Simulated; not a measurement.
# La2O2I2, revPBE: a self-consistent calculation at fixed positions

Program: an electronic-structure code (development build), plane waves with its own PAW datasets. The cell matches entry 9009171 of the Crystallography Open Database, at 0.984 times its volume per atom.

## Input

Lengths are in Å, energies in eV and positions fractional. Keys for the starting density, mixing and convergence are left out.

```yaml
crystal:
  lattice:
    - [4.122407, 0.0, 0.0]
    - [0.0, 4.122407, 0.0]
    - [0.0, 0.0, 9.078448]
  atoms:
    - { symbol: La, position: [0.0, 0.5, 0.135] }
    - { symbol: La, position: [0.5, 0.0, 0.865] }
    - { symbol: O, position: [0.0, 0.0, 0.0] }
    - { symbol: O, position: [0.5, 0.5, 0.0] }
    - { symbol: I, position: [0.0, 0.5, 0.66] }
    - { symbol: I, position: [0.5, 0.0, 0.34] }
kpoints:
  mp_grid: { grid: [5, 5, 2], shift: [0.0, 0.0, 0.5] }
magnetization:
  spin_polarized: false
scf:
  occupations: { method: fermi_dirac }
  lower_state_search: "off"
hamiltonian:
  pseudopotentials: { kind: paw }
  xc: revpbe
basis:
  ecutwfc: 420
```

## Result

- Free energy: -28701.6949 eV per cell, -4783.6158 eV per atom (its zero depends on the PAW datasets)
- Energy extrapolated to zero smearing: -28701.6949 eV per cell
- Valence electrons: 68
- k-points at the start of the run: 6
- Spin: not polarised

Electrons near each atom are the smooth valence density's integral over a sphere (radii in Å: La 1.40, O 0.95, I 1.40). The spheres may overlap, only waves up to 11 Å⁻¹ are summed, and the values aren't ionic charges.

| Atom | Electrons |
|---|---|
| La 1 | 8.25 |
| La 2 | 8.25 |
| O 3 | 5.70 |
| O 4 | 5.70 |
| I 5 | 15.16 |
| I 6 | 15.16 |

Long-wave Fourier components of the smooth valence density, as its integral over the cell times exp(-iG·r), in electrons:

| h k l | d, Å | Re | Im |
|---|---|---|---|
| 0 0 1 | 9.078 | 7.36 | 0.00 |
| 0 0 2 | 4.539 | -2.09 | 0.00 |
| 0 1 1 | 3.753 | 0.00 | -12.1 |
| 0 1 -1 | 3.753 | 0.00 | 12.1 |
| 1 0 1 | 3.753 | 0.00 | 12.1 |
| 1 0 -1 | 3.753 | 0.00 | -12.1 |
| 0 1 2 | 3.052 | 0.00 | 26.9 |
| 0 1 -2 | 3.052 | 0.00 | -26.9 |
| 1 0 2 | 3.052 | 0.00 | -26.9 |
| 1 0 -2 | 3.052 | 0.00 | 26.9 |
| 0 0 3 | 3.026 | 22.6 | 0.00 |
| 1 1 0 | 2.915 | -18.4 | 0.00 |
| 1 -1 0 | 2.915 | -18.4 | 0.00 |
| 1 1 1 | 2.775 | 14.1 | 0.00 |

This state isn't known to be the ground state.
